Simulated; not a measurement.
# K4Cl3Br, r2SCAN: a self-consistent calculation at fixed positions

Program: an electronic-structure code (development build), plane waves with its own PAW datasets. The cell is a known structure type with other elements put in, then strained and with its atoms displaced. It was generated, and needn't be a real material.

## Input

Lengths are in Å, energies in eV and positions fractional. Keys for the starting density, mixing and convergence are left out.

```yaml
crystal:
  lattice:
    - [6.679897, 0.057305, -0.068251]
    - [0.057305, 6.671158, -0.006766]
    - [-0.068251, -0.006766, 6.672687]
  atoms:
    - { symbol: K, position: [0.006816, 0.003685, 0.013369] }
    - { symbol: K, position: [0.522045, 0.508291, 0.994544] }
    - { symbol: K, position: [0.503871, 0.98707, 0.486214] }
    - { symbol: K, position: [0.995239, 0.505167, 0.51705] }
    - { symbol: Cl, position: [0.023531, 0.497232, 0.988086] }
    - { symbol: Cl, position: [0.992363, 0.008222, 0.501983] }
    - { symbol: Cl, position: [0.484228, 0.003725, 0.997306] }
    - { symbol: Br, position: [0.48215, 0.481283, 0.505716] }
kpoints:
  mp_grid: { grid: [3, 3, 3], shift: [0.0, 0.0, 0.5] }
magnetization:
  spin_polarized: false
scf:
  occupations: { method: fermi_dirac, width: 0.0134 }
  lower_state_search: "off"
hamiltonian:
  pseudopotentials: { kind: paw }
  xc: r2scan
basis:
  ecutwfc: 500
```

## Result

- Free energy: -12230.3503 eV per cell, -1528.7938 eV per atom (its zero depends on the PAW datasets)
- Energy extrapolated to zero smearing: -12230.3503 eV per cell
- Valence electrons: 64
- k-points at the start of the run: 14
- Spin: not polarised

Electrons near each atom are the smooth valence density's integral over a sphere (radii in Å: K 1.40, Cl 1.28, Br 1.40). The spheres may overlap, only waves up to 11 Å⁻¹ are summed, and the values aren't ionic charges.

| Atom | Electrons |
|---|---|
| K 1 | 7.79 |
| K 2 | 7.80 |
| K 3 | 7.80 |
| K 4 | 7.80 |
| Cl 5 | 6.21 |
| Cl 6 | 6.21 |
| Cl 7 | 6.21 |
| Br 8 | 6.12 |

Long-wave Fourier components of the smooth valence density, as its integral over the cell times exp(-iG·r), in electrons:

| h k l | d, Å | Re | Im |
|---|---|---|---|
| 1 0 0 | 6.678 | 0.31 | -0.82 |
| 0 0 1 | 6.672 | 0.28 | 0.67 |
| 0 1 0 | 6.670 | 0.28 | -0.23 |
| 1 0 -1 | 4.769 | -0.47 | -1.51 |
| 1 1 0 | 4.760 | -0.62 | -0.64 |
| 0 1 -1 | 4.721 | -0.48 | 2.64 |
| 0 1 1 | 4.713 | -0.42 | -2.45 |
| 1 -1 0 | 4.679 | -0.33 | 0.33 |
| 1 0 1 | 4.672 | -0.43 | -0.07 |
| 1 1 -1 | 3.904 | 5.78 | -1.27 |
| 1 -1 -1 | 3.855 | 5.71 | -0.51 |
| 1 1 1 | 3.846 | 5.65 | -2.57 |
| 1 -1 1 | 3.808 | 5.88 | -1.80 |
| 2 0 0 | 3.339 | 37.3 | -1.13 |

This state isn't known to be the ground state.
